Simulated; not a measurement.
# O2H2Cd5Hg, PBE: a self-consistent calculation at fixed positions

Program: an electronic-structure code (development build), plane waves with its own PAW datasets. The cell is a crystal's, with a point defect. It was generated, and needn't be a real material.

## Input

Lengths are in Å, energies in eV and positions fractional. Keys for the starting density, mixing and convergence are left out.

```yaml
crystal:
  lattice:
    - [-0.017357, 3.447479, 0.00625]
    - [7.590786, -1.761652, -0.027764]
    - [3.385141, -0.030606, -7.542209]
  atoms:
    - { symbol: O, position: [0.756353, 0.458494, 0.590572] }
    - { symbol: O, position: [0.312375, 0.515001, 0.41095] }
    - { symbol: H, position: [0.184517, 0.361436, 0.678513] }
    - { symbol: H, position: [0.843363, 0.617266, 0.305188] }
    - { symbol: Cd, position: [0.300765, 0.646277, 0.772764] }
    - { symbol: Cd, position: [0.69262, 0.328388, 0.249997] }
    - { symbol: Cd, position: [0.590803, 0.224779, 0.924343] }
    - { symbol: Cd, position: [0.392583, 0.74493, 0.078537] }
    - { symbol: Cd, position: [0.065634, 0.076141, 0.661189] }
    - { symbol: Hg, position: [0.908472, 0.914435, 0.337431] }
kpoints:
  mp_grid: { grid: [5, 3, 3], shift: [0.0, 0.0, 0.0] }
magnetization:
  spin_polarized: false
scf:
  occupations: { method: fermi_dirac }
  lower_state_search: "off"
hamiltonian:
  pseudopotentials: { kind: paw }
  xc: pbe
basis:
  ecutwfc: 420
```

## Result

- Free energy: -56242.8775 eV per cell, -5624.2878 eV per atom (its zero depends on the PAW datasets)
- Energy extrapolated to zero smearing: -56242.8207 eV per cell
- Valence electrons: 134
- k-points at the start of the run: 23
- Spin: not polarised

Electrons near each atom are the smooth valence density's integral over a sphere (radii in Å: O 0.95, H 0.66, Cd 1.40, Hg 1.40). The spheres may overlap, only waves up to 11 Å⁻¹ are summed, and the values aren't ionic charges.

| Atom | Electrons |
|---|---|
| O 1 | 5.29 |
| O 2 | 5.29 |
| H 3 | 0.45 |
| H 4 | 0.45 |
| Cd 5 | 18.54 |
| Cd 6 | 18.53 |
| Cd 7 | 18.56 |
| Cd 8 | 18.58 |
| Cd 9 | 18.56 |
| Hg 10 | 18.46 |

Long-wave Fourier components of the smooth valence density, as its integral over the cell times exp(-iG·r), in electrons:

| h k l | d, Å | Re | Im |
|---|---|---|---|
| 0 0 1 | 7.531 | 5.61 | -0.44 |
| 0 1 0 | 6.907 | 1.93 | -1.51 |
| 0 1 1 | 6.632 | -2.52 | 2.52 |
| 0 1 -1 | 4.286 | -8.21 | 2.23 |
| 0 1 2 | 4.090 | 8.41 | -0.44 |
| 0 2 1 | 3.786 | 4.51 | -2.59 |
| 0 0 2 | 3.766 | -22.7 | 3.19 |
| 0 2 0 | 3.454 | -16.6 | -5.68 |
| 1 -1 0 | 3.351 | -7.49 | 3.20 |
| 1 0 0 | 3.339 | -9.29 | 0.51 |
| 0 2 2 | 3.316 | -17.5 | -2.68 |
| 1 -1 -1 | 3.186 | -22.6 | 0.99 |
| 1 0 1 | 3.167 | -6.44 | -1.07 |
| 1 -1 1 | 2.950 | -37.7 | 1.90 |

This state isn't known to be the ground state.
